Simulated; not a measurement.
# Cu4Sn5Sm2, PBE: a self-consistent calculation at fixed positions

Program: an electronic-structure code (development build), plane waves with its own PAW datasets. The cell is a crystal's, with a point defect. It was generated, and needn't be a real material.

## Input

Lengths are in Å, energies in eV and positions fractional. Keys for the starting density, mixing and convergence are left out.

```yaml
crystal:
  lattice:
    - [0.050303, 4.356539, -0.02668]
    - [4.354354, 0.050303, 0.003297]
    - [2.192999, 2.278906, -12.257867]
  atoms:
    - { symbol: Cu, position: [0.473242, 0.463687, 0.123567] }
    - { symbol: Sn, position: [0.141055, 0.139281, 0.711355] }
    - { symbol: Sn, position: [0.530669, 0.523726, 0.9055] }
    - { symbol: Sm, position: [0.650403, 0.672346, 0.651492] }
    - { symbol: Sm, position: [0.033555, 0.011385, 0.989356] }
    - { symbol: Cu, position: [0.286728, 0.808019, 0.424217] }
    - { symbol: Sn, position: [0.814079, 0.246173, 0.422693] }
    - { symbol: Sn, position: [0.386545, 0.969979, 0.194049] }
    - { symbol: Sn, position: [0.932531, 0.431398, 0.200635] }
    - { symbol: Cu, position: [0.093161, 0.604683, 0.799134] }
    - { symbol: Cu, position: [0.637776, 0.082269, 0.799601] }
kpoints:
  mp_grid: { grid: [4, 4, 2], shift: [0.5, 0.0, 0.5] }
magnetization:
  spin_polarized: false
scf:
  occupations: { method: fermi_dirac }
  lower_state_search: "off"
hamiltonian:
  pseudopotentials: { kind: paw }
  xc: pbe
basis:
  ecutwfc: 420
```

## Result

- Free energy: -73101.2435 eV per cell, -6645.5676 eV per atom (its zero depends on the PAW datasets)
- Energy extrapolated to zero smearing: -73100.4340 eV per cell
- Valence electrons: 178
- k-points at the start of the run: 16
- Spin: not polarised

Electrons near each atom are the smooth valence density's integral over a sphere (radii in Å: Cu 1.40, Sn 1.40, Sm 1.40). The spheres may overlap, only waves up to 11 Å⁻¹ are summed, and the values aren't ionic charges.

| Atom | Electrons |
|---|---|
| Cu 1 | 19.25 |
| Sn 2 | 12.70 |
| Sn 3 | 12.64 |
| Sm 4 | 13.80 |
| Sm 5 | 13.76 |
| Cu 6 | 18.18 |
| Sn 7 | 12.16 |
| Sn 8 | 12.55 |
| Sn 9 | 12.53 |
| Cu 10 | 19.04 |
| Cu 11 | 19.08 |

Long-wave Fourier components of the smooth valence density, as the integral over the cell of the density times exp(-iG·r), in electrons:

| h k l | d, Å | Re | Im |
|---|---|---|---|
| 0 0 1 | 12.245 | 19.2 | 16.3 |
| 0 0 2 | 6.123 | -27.6 | 7.14 |
| 1 0 1 | 4.297 | -16.9 | 8.23 |
| 0 1 0 | 4.288 | -5.49 | 3.58 |
| 0 1 1 | 4.285 | -17.4 | -4.48 |
| 1 0 0 | 4.279 | -10.5 | -7.62 |
| 0 0 3 | 4.082 | -31.5 | -38.8 |
| 1 0 2 | 3.862 | 0.87 | 9.97 |
| 0 1 -1 | 3.844 | -6.25 | -16.6 |
| 0 1 2 | 3.839 | -0.88 | 21.1 |
| 1 0 -1 | 3.823 | 4.80 | -8.22 |
| 1 0 3 | 3.275 | 2.37 | 1.20 |
| 0 1 -2 | 3.257 | 10.8 | -7.38 |
| 0 1 3 | 3.251 | 14.6 | -3.96 |

This state isn't known to be the ground state. Spin polarisation was switched off, and a magnetic state may lie much lower.
